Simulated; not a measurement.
# Si2P2Na2O10, PBE: a self-consistent calculation at fixed positions

Program: an electronic-structure code (development build), plane waves with its own PAW datasets. The cell is a known structure type with other elements put in, at an estimated volume. It was generated, and needn't be a real material.

## Input

Lengths are in Å, energies in eV and positions fractional. Keys for the starting density, mixing and convergence are left out.

```yaml
crystal:
  lattice:
    - [6.683321, 0.0, 0.0]
    - [0.0, 8.663568, 0.0]
    - [-3.108395, 0.0, 6.594621]
  atoms:
    - { symbol: Si, position: [0.7464, 0.2617, 0.0285] }
    - { symbol: Si, position: [0.2536, 0.7617, 0.9715] }
    - { symbol: P, position: [0.2495, 0.4344, 0.2487] }
    - { symbol: P, position: [0.7505, 0.9344, 0.7513] }
    - { symbol: Na, position: [0.2473, 0.4129, 0.7167] }
    - { symbol: Na, position: [0.7527, 0.9129, 0.2833] }
    - { symbol: O, position: [0.7486, 0.1793, 0.7472] }
    - { symbol: O, position: [0.2514, 0.6793, 0.2528] }
    - { symbol: O, position: [0.8479, 0.0392, 0.1301] }
    - { symbol: O, position: [0.1521, 0.5392, 0.8699] }
    - { symbol: O, position: [0.0612, 0.3282, 0.0919] }
    - { symbol: O, position: [0.9388, 0.8282, 0.9081] }
    - { symbol: O, position: [0.6439, 0.463, 0.8664] }
    - { symbol: O, position: [0.3561, 0.963, 0.1336] }
    - { symbol: O, position: [0.4282, 0.1793, 0.8994] }
    - { symbol: O, position: [0.5718, 0.6793, 0.1006] }
kpoints:
  mp_grid: { grid: [3, 2, 3], shift: [0.5, 0.0, 0.5] }
magnetization:
  spin_polarized: false
scf:
  occupations: { method: cold, width: 0.2581 }
  lower_state_search: "off"
hamiltonian:
  pseudopotentials: { kind: paw }
  xc: pbe
basis:
  ecutwfc: 420
```

## Result

- Free energy: -11408.1387 eV per cell, -713.0087 eV per atom (its zero depends on the PAW datasets)
- Energy extrapolated to zero smearing: -11408.1435 eV per cell
- Valence electrons: 96
- k-points at the start of the run: 10
- Spin: not polarised

Electrons near each atom are the smooth valence density's integral over a sphere (radii in Å: Si 1.40, P 1.39, Na 1.40, O 0.95). The spheres may overlap, only waves up to 11 Å⁻¹ are summed, and the values aren't ionic charges.

| Atom | Electrons |
|---|---|
| Si 1 | 3.15 |
| Si 2 | 3.15 |
| P 3 | 4.97 |
| P 4 | 4.97 |
| Na 5 | 8.67 |
| Na 6 | 8.67 |
| O 7 | 5.37 |
| O 8 | 5.37 |
| O 9 | 5.44 |
| O 10 | 5.44 |
| O 11 | 5.71 |
| O 12 | 5.71 |
| O 13 | 5.30 |
| O 14 | 5.30 |
| O 15 | 5.31 |
| O 16 | 5.31 |

Long-wave Fourier components of the smooth valence density, as its integral over the cell times exp(-iG·r), in electrons:

| h k l | d, Å | Re | Im |
|---|---|---|---|
| 0 0 1 | 6.595 | 36.5 | 0.00 |
| 1 0 0 | 6.045 | -0.38 | 0.00 |
| 1 0 -1 | 5.875 | 1.49 | 0.00 |
| 0 1 1 | 5.247 | 15.2 | -12.8 |
| 0 1 -1 | 5.247 | -15.2 | 12.8 |
| 1 1 0 | 4.958 | -0.15 | 23.4 |
| 1 -1 0 | 4.958 | 0.15 | 23.4 |
| 1 1 -1 | 4.863 | 14.1 | -2.79 |
| 1 -1 -1 | 4.863 | -14.1 | -2.79 |
| 0 2 0 | 4.332 | 6.75 | 9.44 |
| 1 0 1 | 3.733 | 1.01 | 0.00 |
| 0 2 1 | 3.621 | -1.46 | -1.75 |
| 0 2 -1 | 3.621 | -1.46 | -1.75 |
| 1 0 -2 | 3.614 | 4.06 | 0.00 |

This state isn't known to be the ground state.
